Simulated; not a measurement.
# Ba2O6NH3, r2SCAN: a self-consistent calculation at fixed positions

Program: an electronic-structure code (development build), plane waves with its own PAW datasets. The cell comes from a database entry, at a slightly scaled volume.

## Input

Lengths are in Å, energies in eV and positions fractional. Keys for the starting density, mixing and convergence are left out.

```yaml
crystal:
  lattice:
    - [3.457233, 5.988102, 0.0]
    - [-3.457233, 5.988102, 0.0]
    - [0.0, 0.0, 3.806966]
  atoms:
    - { symbol: Ba, position: [0.3333, 0.3334, 0.0] }
    - { symbol: Ba, position: [0.6667, 0.6666, 0.0] }
    - { symbol: O, position: [0.1796, 0.0, 0.0] }
    - { symbol: O, position: [0.0, 0.8204, 0.0] }
    - { symbol: O, position: [0.8204, 0.1796, 0.0] }
    - { symbol: "N", position: [0.0, 0.0, 0.0] }
    - { symbol: O, position: [0.4486, 0.5514, 0.5] }
    - { symbol: O, position: [0.5514, 0.0, 0.5] }
    - { symbol: O, position: [0.0, 0.4486, 0.5] }
    - { symbol: H, position: [0.308161, 0.691839, 0.5] }
    - { symbol: H, position: [0.691839, 0.0, 0.5] }
    - { symbol: H, position: [0.0, 0.308161, 0.5] }
kpoints:
  mp_grid: { grid: [3, 3, 5], shift: [0.0, 0.0, 0.0] }
magnetization:
  spin_polarized: false
scf:
  occupations: { method: methfessel_paxton, width: 0.2531 }
  lower_state_search: "off"
hamiltonian:
  pseudopotentials: { kind: paw }
  xc: r2scan
basis:
  ecutwfc: 500
```

## Result

- Free energy: -15777.4469 eV per cell, -1314.7872 eV per atom (its zero depends on the PAW datasets)
- Energy extrapolated to zero smearing: -15777.4469 eV per cell
- Valence electrons: 64
- k-points at the start of the run: 12
- Spin: not polarised

Electrons near each atom are the smooth valence density's integral over a sphere (radii in Å: Ba 1.40, O 0.95, N 1.02, H 0.66). The spheres may overlap, only waves up to 11 Å⁻¹ are summed, and the values aren't ionic charges.

| Atom | Electrons |
|---|---|
| Ba 1 | 7.36 |
| Ba 2 | 7.36 |
| O 3 | 6.03 |
| O 4 | 6.03 |
| O 5 | 6.03 |
| N 6 | 6.86 |
| O 7 | 5.84 |
| O 8 | 5.84 |
| O 9 | 5.84 |
| H 10 | 1.06 |
| H 11 | 1.06 |
| H 12 | 1.06 |

Long-wave Fourier components of the smooth valence density, as its integral over the cell times exp(-iG·r), in electrons:

| h k l | d, Å | Re | Im |
|---|---|---|---|
| 0 1 0 | 5.988 | 2.31 | 0.00 |
| 1 0 0 | 5.988 | 2.32 | 0.00 |
| 1 1 0 | 5.988 | 2.32 | 0.00 |
| 0 0 1 | 3.807 | 10.9 | 0.00 |
| 1 2 0 | 3.457 | 6.59 | 2.74 |
| 1 -1 0 | 3.457 | 6.59 | 2.74 |
| 2 1 0 | 3.457 | 6.59 | -2.74 |
| 0 1 1 | 3.213 | 12.0 | 0.00 |
| 0 1 -1 | 3.213 | 12.0 | 0.00 |
| 1 1 1 | 3.213 | 12.0 | 0.00 |
| 1 1 -1 | 3.213 | 12.0 | 0.00 |
| 1 0 1 | 3.213 | 12.0 | 0.00 |
| 1 0 -1 | 3.213 | 12.0 | 0.00 |
| 0 2 0 | 2.994 | 9.81 | 0.00 |

This state isn't known to be the ground state.
